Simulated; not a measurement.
# Ag2Bi2S2, r2SCAN: a self-consistent calculation at fixed positions

Program: an electronic-structure code (development build), plane waves with its own PAW datasets. The cell is a known structure type with other elements put in, at an estimated volume. It was generated, and needn't be a real material.

## Input

Lengths are in Å, energies in eV and positions fractional. Keys for the starting density, mixing and convergence are left out.

```yaml
crystal:
  lattice:
    - [4.559271, 0.0, 0.0]
    - [-2.279635, 3.948448, 0.0]
    - [0.0, 0.0, 9.105036]
  atoms:
    - { symbol: Ag, position: [0.3333, 0.6667, 0.75] }
    - { symbol: Ag, position: [0.6666, 0.3333, 0.25] }
    - { symbol: Bi, position: [0.3333, 0.6667, 0.25] }
    - { symbol: Bi, position: [0.6666, 0.3333, 0.75] }
    - { symbol: S, position: [0.0, 0.0, 0.0] }
    - { symbol: S, position: [0.0, 0.0, 0.5] }
kpoints:
  mp_grid: { grid: [5, 5, 2], shift: [0.0, 0.0, 0.5] }
magnetization:
  spin_polarized: false
scf:
  occupations: { method: fermi_dirac }
  lower_state_search: "off"
hamiltonian:
  pseudopotentials: { kind: paw }
  xc: r2scan
basis:
  ecutwfc: 500
```

## Result

- Free energy: -41837.8109 eV per cell, -6972.9685 eV per atom (its zero depends on the PAW datasets)
- Energy extrapolated to zero smearing: -41837.7311 eV per cell
- Valence electrons: 80
- k-points at the start of the run: 9
- Spin: not polarised

Electrons near each atom are the smooth valence density's integral over a sphere (radii in Å: Ag 1.40, Bi 1.40, S 1.32). The spheres may overlap, only waves up to 11 Å⁻¹ are summed, and the values aren't ionic charges.

| Atom | Electrons |
|---|---|
| Ag 1 | 18.16 |
| Ag 2 | 18.16 |
| Bi 3 | 12.77 |
| Bi 4 | 12.77 |
| S 5 | 4.96 |
| S 6 | 4.96 |

Long-wave Fourier components of the smooth valence density, as its integral over the cell times exp(-iG·r), in electrons:

| h k l | d, Å | Re | Im |
|---|---|---|---|
| 0 0 2 | 4.553 | -44.7 | 0.00 |
| 0 1 0 | 3.948 | -17.2 | 0.00 |
| 1 0 0 | 3.948 | -17.2 | -0.01 |
| 1 -1 0 | 3.948 | -17.2 | -0.01 |
| 0 1 1 | 3.623 | -8.47 | 0.00 |
| 0 1 -1 | 3.623 | 8.47 | 0.00 |
| 1 0 1 | 3.623 | 8.47 | 0.00 |
| 1 0 -1 | 3.623 | -8.47 | 0.00 |
| 1 -1 1 | 3.623 | -8.47 | 0.00 |
| 1 -1 -1 | 3.623 | 8.47 | 0.00 |
| 0 1 2 | 2.983 | 25.4 | 0.00 |
| 0 1 -2 | 2.983 | 25.4 | 0.00 |
| 1 0 2 | 2.983 | 25.5 | 0.01 |
| 1 0 -2 | 2.983 | 25.5 | 0.01 |

This state isn't known to be the ground state.
